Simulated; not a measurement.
# CaCN2, a composed functional: a self-consistent calculation at fixed positions

Program: an electronic-structure code (development build), plane waves with its own PAW datasets. The cell matches entry 1010503 of the Crystallography Open Database, at 1.028 times its volume per atom.

## Input

Lengths are in Å, energies in eV and positions fractional. Keys for the starting density, mixing and convergence are left out.

```yaml
crystal:
  lattice:
    - [5.15702617, 0.0, 0.0]
    - [3.72026455, 3.57134659, 0.0]
    - [3.72026455, 1.4966679, 3.24260888]
  atoms:
    - { symbol: Ca, position: [0.0, 0.0, 0.0] }
    - { symbol: C, position: [0.5, 0.5, 0.5] }
    - { symbol: "N", position: [0.37, 0.37, 0.37] }
    - { symbol: "N", position: [0.63, 0.63, 0.63] }
kpoints:
  mp_grid: { grid: [6, 6, 6], shift: [0.0, 0.0, 0.0] }
magnetization:
  spin_polarized: false
scf:
  occupations: { method: tetrahedron }
  lower_state_search: "off"
hamiltonian:
  pseudopotentials: { kind: paw }
  xc: { exchange: { slater: 0.64, b88: 0.36 }, correlation: pbe }
basis:
  ecutwfc: 420
```

## Result

- Free energy: -2760.1640 eV per cell, -690.0410 eV per atom (its zero depends on the PAW datasets)
- Valence electrons: 24
- k-points at the start of the run: 32
- Spin: not polarised

Electrons near each atom are the smooth valence density's integral over a sphere (radii in Å: Ca 1.40, C 1.06, N 1.02). The spheres may overlap, only waves up to 11 Å⁻¹ are summed, and the values aren't ionic charges.

| Atom | Electrons |
|---|---|
| Ca 1 | 8.91 |
| C 2 | 3.15 |
| N 3 | 4.52 |
| N 4 | 4.52 |

Long-wave Fourier components of the smooth valence density, as its integral over the cell times exp(-iG·r), in electrons:

| h k l | d, Å | Re | Im |
|---|---|---|---|
| 1 1 1 | 4.654 | 11.1 | 0.00 |
| 0 1 0 | 3.243 | -1.12 | 0.00 |
| 0 0 1 | 3.243 | -1.12 | 0.00 |
| 1 0 0 | 3.243 | -1.12 | 0.00 |
| 0 1 1 | 3.008 | 7.37 | 0.00 |
| 1 0 1 | 3.008 | 7.37 | 0.00 |
| 1 1 0 | 3.008 | 7.37 | 0.00 |
| 1 2 1 | 2.411 | 0.92 | 0.00 |
| 1 1 2 | 2.411 | 0.92 | 0.00 |
| 2 1 1 | 2.411 | 0.92 | 0.00 |
| 2 2 2 | 2.327 | 6.85 | 0.00 |
| 1 2 2 | 2.140 | 5.47 | 0.00 |
| 2 2 1 | 2.140 | 5.47 | 0.00 |
| 2 1 2 | 2.140 | 5.47 | 0.00 |

This state isn't known to be the ground state.
